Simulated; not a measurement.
# CHf, a composed functional: a self-consistent calculation at fixed positions

Program: an electronic-structure code (development build), plane waves with its own PAW datasets. The cell is a known structure type with other elements put in, at an estimated volume, with no exact symmetry. It was generated, and needn't be a real material.

## Input

Lengths are in Å, energies in eV and positions fractional. Keys for the starting density, mixing and convergence are left out.

```yaml
crystal:
  lattice:
    - [0.02396055, 2.50352755, 2.45173931]
    - [2.47164532, 0.02999525, 2.4457036]
    - [2.50705438, 2.53290191, -0.00541381]
  atoms:
    - { symbol: C, position: [0.870803, 0.953031, 0.034039] }
    - { symbol: Hf, position: [0.569968, 0.402859, 0.485213] }
kpoints:
  mp_grid: { grid: [6, 6, 6], shift: [0.5, 0.5, 0.5] }
magnetization:
  spin_polarized: false
scf:
  occupations: { method: gaussian, width: 0.0142 }
  lower_state_search: "off"
hamiltonian:
  pseudopotentials: { kind: paw }
  xc: { exchange: r2scan, correlation: pbe }
basis:
  ecutwfc: 500
```

## Result

- Free energy: -15983.9126 eV per cell, -7991.9563 eV per atom (its zero depends on the PAW datasets)
- Energy extrapolated to zero smearing: -15983.9126 eV per cell
- Valence electrons: 30
- k-points at the start of the run: 108
- Spin: not polarised

Electrons near each atom are the smooth valence density's integral over a sphere (radii in Å: C 1.06, Hf 1.40). The spheres may overlap, only waves up to 11 Å⁻¹ are summed, and the values aren't ionic charges.

| Atom | Electrons |
|---|---|
| C 1 | 3.85 |
| Hf 2 | 24.02 |

Long-wave Fourier components of the smooth valence density, as its integral over the cell times exp(-iG·r), in electrons:

| h k l | d, Å | Re | Im |
|---|---|---|---|
| 0 0 1 | 2.887 | -14.5 | -2.09 |
| 1 1 1 | 2.878 | -14.8 | -2.52 |
| 1 0 0 | 2.842 | -13.6 | 8.90 |
| 0 1 0 | 2.833 | -11.4 | -8.90 |
| 1 0 1 | 2.503 | 15.9 | -4.02 |
| 0 1 1 | 2.477 | 13.4 | 9.88 |
| 1 1 0 | 2.451 | 15.5 | 4.24 |
| 1 1 2 | 1.782 | 10.4 | 4.15 |
| 2 1 1 | 1.752 | 9.94 | -1.02 |
| 0 1 -1 | 1.751 | 9.44 | 5.39 |
| 1 0 -1 | 1.746 | 9.15 | -4.50 |
| 1 -1 0 | 1.740 | 5.69 | -8.40 |
| 1 2 1 | 1.738 | 6.71 | 8.40 |
| 1 0 2 | 1.515 | -7.49 | 2.14 |

This state isn't known to be the ground state.
